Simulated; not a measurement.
# Zn12Ga4, a composed functional: a self-consistent calculation at fixed positions

Program: an electronic-structure code (development build), plane waves with its own PAW datasets. The cell is a known structure type with other elements put in, at an estimated volume. It was generated, and needn't be a real material.

## Input

Lengths are in Å, energies in eV and positions fractional. Keys for the starting density, mixing and convergence are left out.

```yaml
crystal:
  lattice:
    - [7.242125, 0.0, 0.0]
    - [0.0, 4.597359, 0.0]
    - [-2.731809, 0.0, 8.518807]
  atoms:
    - { symbol: Zn, position: [0.33231, 0.24894, 0.21238] }
    - { symbol: Zn, position: [0.66769, 0.74894, 0.28762] }
    - { symbol: Zn, position: [0.66769, 0.75106, 0.78762] }
    - { symbol: Zn, position: [0.33231, 0.25106, 0.71238] }
    - { symbol: Zn, position: [0.33029, 0.74521, 0.95125] }
    - { symbol: Zn, position: [0.66971, 0.24521, 0.54875] }
    - { symbol: Zn, position: [0.66971, 0.25479, 0.04875] }
    - { symbol: Zn, position: [0.33029, 0.75479, 0.45125] }
    - { symbol: Zn, position: [0.00099, 0.22956, 0.88136] }
    - { symbol: Zn, position: [0.99901, 0.72956, 0.61864] }
    - { symbol: Zn, position: [0.99901, 0.77044, 0.11864] }
    - { symbol: Zn, position: [0.00099, 0.27044, 0.38136] }
    - { symbol: Ga, position: [0.19793, 0.99784, 0.04907] }
    - { symbol: Ga, position: [0.80207, 0.49784, 0.45093] }
    - { symbol: Ga, position: [0.80207, 0.00216, 0.95093] }
    - { symbol: Ga, position: [0.19793, 0.50216, 0.54907] }
kpoints:
  mp_grid: { grid: [3, 4, 2], shift: [0.0, 0.0, 0.0] }
magnetization:
  spin_polarized: false
scf:
  occupations: { method: fermi_dirac }
  lower_state_search: "off"
hamiltonian:
  pseudopotentials: { kind: paw }
  xc:
    exchange: { pbe: { weight: 1.0, kappa: 0.542, mu: 0.12 } }
    correlation: pbesol
basis:
  ecutwfc: 420
```

## Result

- Free energy: -54261.7124 eV per cell, -3391.3570 eV per atom (its zero depends on the PAW datasets)
- Energy extrapolated to zero smearing: -54261.6142 eV per cell
- Valence electrons: 196
- k-points at the start of the run: 12
- Spin: not polarised

Electrons near each atom are the smooth valence density's integral over a sphere (radii in Å: Zn 1.40, Ga 1.40). The spheres may overlap, only waves up to 11 Å⁻¹ are summed, and the values aren't ionic charges.

| Atom | Electrons |
|---|---|
| Zn 1 | 11.61 |
| Zn 2 | 11.61 |
| Zn 3 | 11.61 |
| Zn 4 | 11.61 |
| Zn 5 | 11.62 |
| Zn 6 | 11.62 |
| Zn 7 | 11.62 |
| Zn 8 | 11.62 |
| Zn 9 | 11.83 |
| Zn 10 | 11.83 |
| Zn 11 | 11.83 |
| Zn 12 | 11.83 |
| Ga 13 | 13.95 |
| Ga 14 | 13.95 |
| Ga 15 | 13.95 |
| Ga 16 | 13.95 |

Long-wave Fourier components of the smooth valence density, as its integral over the cell times exp(-iG·r), in electrons:

| h k l | d, Å | Re | Im |
|---|---|---|---|
| 1 0 0 | 6.896 | 16.4 | 0.00 |
| 0 0 2 | 4.259 | 35.4 | 0.00 |
| 1 0 -2 | 4.250 | 35.1 | 0.00 |
| 0 1 1 | 4.046 | 42.6 | 0.00 |
| 0 1 -1 | 4.046 | 42.6 | 0.00 |
| 1 1 0 | 3.825 | 0.52 | 0.00 |
| 1 -1 0 | 3.825 | -0.52 | 0.00 |
| 1 1 -1 | 3.734 | 28.7 | 0.00 |
| 1 -1 -1 | 3.734 | 28.7 | 0.00 |
| 2 0 0 | 3.448 | -33.0 | 0.00 |
| 1 1 1 | 3.288 | 4.01 | 0.00 |
| 1 -1 1 | 3.288 | 4.01 | 0.00 |
| 1 0 2 | 3.212 | -2.70 | 0.00 |
| 2 0 -2 | 3.200 | -4.97 | 0.00 |

This state isn't known to be the ground state.
